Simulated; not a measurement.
# Au2Rb2I6, PBE: a self-consistent calculation at fixed positions

Program: an electronic-structure code (development build), plane waves with its own PAW datasets. The cell is a slab in vacuum. It was generated, and needn't be a real material.

## Input

Lengths are in Å, energies in eV and positions fractional. Keys for the starting density, mixing and convergence are left out.

```yaml
crystal:
  lattice:
    - [8.735966, 0.0, 0.0]
    - [3.522023, -7.200773, 0.0]
    - [0.0, 0.0, 16.977664]
  atoms:
    - { symbol: Au, position: [0.100865, 0.154434, 0.143187] }
    - { symbol: Au, position: [0.699769, 0.828157, 0.361351] }
    - { symbol: Rb, position: [0.763363, 0.786536, 0.035516] }
    - { symbol: Rb, position: [0.398976, 0.495631, 0.25556] }
    - { symbol: I, position: [0.344127, 0.046089, 0.267336] }
    - { symbol: I, position: [0.993627, 0.948211, 0.25063] }
    - { symbol: I, position: [0.870421, 0.248014, 0.027108] }
    - { symbol: I, position: [0.214675, 0.37687, 0.101194] }
    - { symbol: I, position: [0.391616, 0.738854, 0.045002] }
    - { symbol: I, position: [0.84686, 0.519116, 0.269973] }
kpoints:
  mp_grid: { grid: [3, 3, 1], shift: [0.5, 0.0, 0.0] }
magnetization:
  spin_polarized: false
scf:
  occupations: { method: fermi_dirac }
  lower_state_search: "off"
hamiltonian:
  pseudopotentials: { kind: paw }
  xc: pbe
basis:
  ecutwfc: 420
```

## Result

- Free energy: -77914.5405 eV per cell, -7791.4540 eV per atom (its zero depends on the PAW datasets)
- Energy extrapolated to zero smearing: -77914.4656 eV per cell
- Valence electrons: 158
- k-points at the start of the run: 5
- Spin: not polarised

Electrons near each atom are the smooth valence density's integral over a sphere (radii in Å: Au 1.40, Rb 1.40, I 1.40). The spheres may overlap, only waves up to 11 Å⁻¹ are summed, and the values aren't ionic charges.

| Atom | Electrons |
|---|---|
| Au 1 | 17.80 |
| Au 2 | 17.61 |
| Rb 3 | 7.43 |
| Rb 4 | 7.43 |
| I 5 | 15.02 |
| I 6 | 15.03 |
| I 7 | 15.06 |
| I 8 | 15.14 |
| I 9 | 15.05 |
| I 10 | 15.01 |

Long-wave Fourier components of the smooth valence density, as the integral over the cell of the density times exp(-iG·r), in electrons:

| h k l | d, Å | Re | Im |
|---|---|---|---|
| 0 0 1 | 16.978 | 49.8 | -107 |
| 0 0 2 | 8.489 | -21.4 | -24.1 |
| 1 0 0 | 7.848 | 21.0 | -4.00 |
| 0 1 0 | 7.201 | 14.2 | -0.19 |
| 1 0 1 | 7.123 | 6.75 | -37.1 |
| 1 0 -1 | 7.123 | 21.4 | -3.28 |
| 1 1 0 | 7.076 | -17.4 | -36.5 |
| 0 1 1 | 6.629 | -6.90 | -33.9 |
| 0 1 -1 | 6.629 | -6.38 | -6.12 |
| 1 1 1 | 6.531 | -4.51 | -2.79 |
| 1 1 -1 | 6.531 | 38.0 | -41.3 |
| 1 0 2 | 5.762 | -46.7 | -10.9 |
| 1 0 -2 | 5.762 | 26.8 | 25.6 |
| 0 0 3 | 5.659 | 33.1 | -2.68 |

This state isn't known to be the ground state.
